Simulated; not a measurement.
# Br4Se4, BLYP: a self-consistent calculation at fixed positions

Program: an electronic-structure code (development build), plane waves with its own PAW datasets. The cell is a known structure type with other elements put in, at an estimated volume, with no exact symmetry. It was generated, and needn't be a real material.

## Input

Lengths are in Å, energies in eV and positions fractional. Keys for the starting density, mixing and convergence are left out.

```yaml
crystal:
  lattice:
    - [-14.14356809, 0.01764421, 0.01736072]
    - [0.00095339, -3.37830502, 2.67507994]
    - [-0.00750401, 3.37779251, 2.67442821]
  atoms:
    - { symbol: Br, position: [0.828229, 0.942782, 0.054696] }
    - { symbol: Br, position: [0.168451, 0.06183, 0.977518] }
    - { symbol: Br, position: [0.672262, 0.434583, 0.536786] }
    - { symbol: Br, position: [0.325416, 0.556801, 0.461808] }
    - { symbol: Se, position: [0.956801, 0.18029, 0.446006] }
    - { symbol: Se, position: [0.054989, 0.457965, 0.18999] }
    - { symbol: Se, position: [0.557313, 0.682356, 0.93975] }
    - { symbol: Se, position: [0.450746, 0.956101, 0.722217] }
kpoints:
  mp_grid: { grid: [2, 4, 4], shift: [0.5, 0.5, 0.5] }
magnetization:
  spin_polarized: false
scf:
  occupations: { method: fermi_dirac }
  lower_state_search: "off"
hamiltonian:
  pseudopotentials: { kind: paw }
  xc: blyp
basis:
  ecutwfc: 420
```

## Result

- Free energy: -33100.1019 eV per cell, -4137.5127 eV per atom (its zero depends on the PAW datasets)
- Energy extrapolated to zero smearing: -33100.1010 eV per cell
- Valence electrons: 92
- k-points at the start of the run: 16
- Spin: not polarised

Electrons near each atom are the smooth valence density's integral over a sphere (radii in Å: Br 1.40, Se 1.40). The spheres may overlap, only waves up to 11 Å⁻¹ are summed, and the values aren't ionic charges.

| Atom | Electrons |
|---|---|
| Br 1 | 5.96 |
| Br 2 | 6.03 |
| Br 3 | 5.99 |
| Br 4 | 5.96 |
| Se 5 | 14.87 |
| Se 6 | 14.95 |
| Se 7 | 14.93 |
| Se 8 | 14.88 |

Long-wave Fourier components of the smooth valence density, as its integral over the cell times exp(-iG·r), in electrons:

| h k l | d, Å | Re | Im |
|---|---|---|---|
| 1 0 0 | 14.143 | 0.49 | -0.33 |
| 2 0 0 | 7.072 | 33.6 | -3.09 |
| 3 0 0 | 4.715 | 1.61 | -0.78 |
| 0 1 0 | 4.194 | 0.15 | -0.12 |
| 0 0 1 | 4.194 | 2.19 | 0.25 |
| 1 0 1 | 4.024 | -8.90 | -31.5 |
| 1 1 0 | 4.022 | -6.52 | -27.7 |
| 1 -1 0 | 4.021 | -4.64 | 28.1 |
| 1 0 -1 | 4.017 | -7.51 | 31.3 |
| 2 0 1 | 3.613 | -5.31 | -15.7 |
| 2 1 0 | 3.608 | 5.65 | 18.8 |
| 2 -1 0 | 3.607 | -2.95 | 20.4 |
| 2 0 -1 | 3.602 | 6.72 | -18.5 |
| 4 0 0 | 3.536 | 7.51 | -1.96 |

This state isn't known to be the ground state.
